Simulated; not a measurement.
# Ba2Cd2Li2RhAl, r2SCAN: a self-consistent calculation at fixed positions

Program: an electronic-structure code (development build), plane waves with its own PAW datasets. The cell is a stack of two films. It was generated, and needn't be a real material.

## Input

Lengths are in Å, energies in eV and positions fractional. Keys for the starting density, mixing and convergence are left out.

```yaml
crystal:
  lattice:
    - [4.38357, 0.025031, 0.040646]
    - [-2.170108, 3.701326, -0.014233]
    - [0.104587, 0.018093, 11.05342]
  atoms:
    - { symbol: Ba, position: [0.725547, 0.477473, 0.270557] }
    - { symbol: Ba, position: [0.330028, 0.780108, 0.55765] }
    - { symbol: Cd, position: [0.411338, 0.886171, 0.086483] }
    - { symbol: Cd, position: [0.00325, 0.120521, 0.399366] }
    - { symbol: Li, position: [0.721023, 0.323567, 0.707103] }
    - { symbol: Li, position: [0.111428, 0.951031, 0.808937] }
    - { symbol: Rh, position: [0.430951, 0.638097, 0.876895] }
    - { symbol: Al, position: [0.770243, 0.259881, 0.963424] }
kpoints:
  mp_grid: { grid: [5, 5, 2], shift: [0.0, 0.5, 0.5] }
magnetization:
  spin_polarized: false
scf:
  occupations: { method: fermi_dirac }
  lower_state_search: "off"
hamiltonian:
  pseudopotentials: { kind: paw }
  xc: r2scan
basis:
  ecutwfc: 500
```

## Result

- Free energy: -35826.8164 eV per cell, -4478.3521 eV per atom (its zero depends on the PAW datasets)
- Energy extrapolated to zero smearing: -35826.7365 eV per cell
- Valence electrons: 86
- k-points at the start of the run: 25
- Spin: not polarised

Electrons near each atom are the smooth valence density's integral over a sphere (radii in Å: Ba 1.40, Cd 1.40, Li 1.40, Rh 1.40, Al 1.40). The spheres may overlap, only waves up to 11 Å⁻¹ are summed, and the values aren't ionic charges.

| Atom | Electrons |
|---|---|
| Ba 1 | 7.58 |
| Ba 2 | 7.51 |
| Cd 3 | 19.13 |
| Cd 4 | 19.09 |
| Li 5 | 2.72 |
| Li 6 | 2.89 |
| Rh 7 | 16.27 |
| Al 8 | 2.54 |

Long-wave Fourier components of the smooth valence density, as its integral over the cell times exp(-iG·r), in electrons:

| h k l | d, Å | Re | Im |
|---|---|---|---|
| 0 0 1 | 11.052 | 5.95 | -9.73 |
| 0 0 2 | 5.526 | 9.97 | 14.5 |
| 1 0 0 | 3.794 | -11.0 | -11.4 |
| 1 -1 0 | 3.756 | -6.52 | 18.7 |
| 0 1 0 | 3.714 | 11.7 | 10.9 |
| 0 0 3 | 3.684 | -4.69 | -13.7 |
| 1 0 1 | 3.608 | -23.8 | -16.2 |
| 1 -1 1 | 3.572 | -18.7 | 2.47 |
| 1 0 -1 | 3.569 | -32.2 | 1.71 |
| 1 -1 -1 | 3.541 | -12.0 | 0.24 |
| 0 1 1 | 3.523 | -12.3 | 6.93 |
| 0 1 -1 | 3.517 | 4.31 | 31.1 |
| 1 0 2 | 3.154 | -6.05 | 6.09 |
| 1 -1 2 | 3.127 | -21.2 | 38.9 |

This state isn't known to be the ground state.
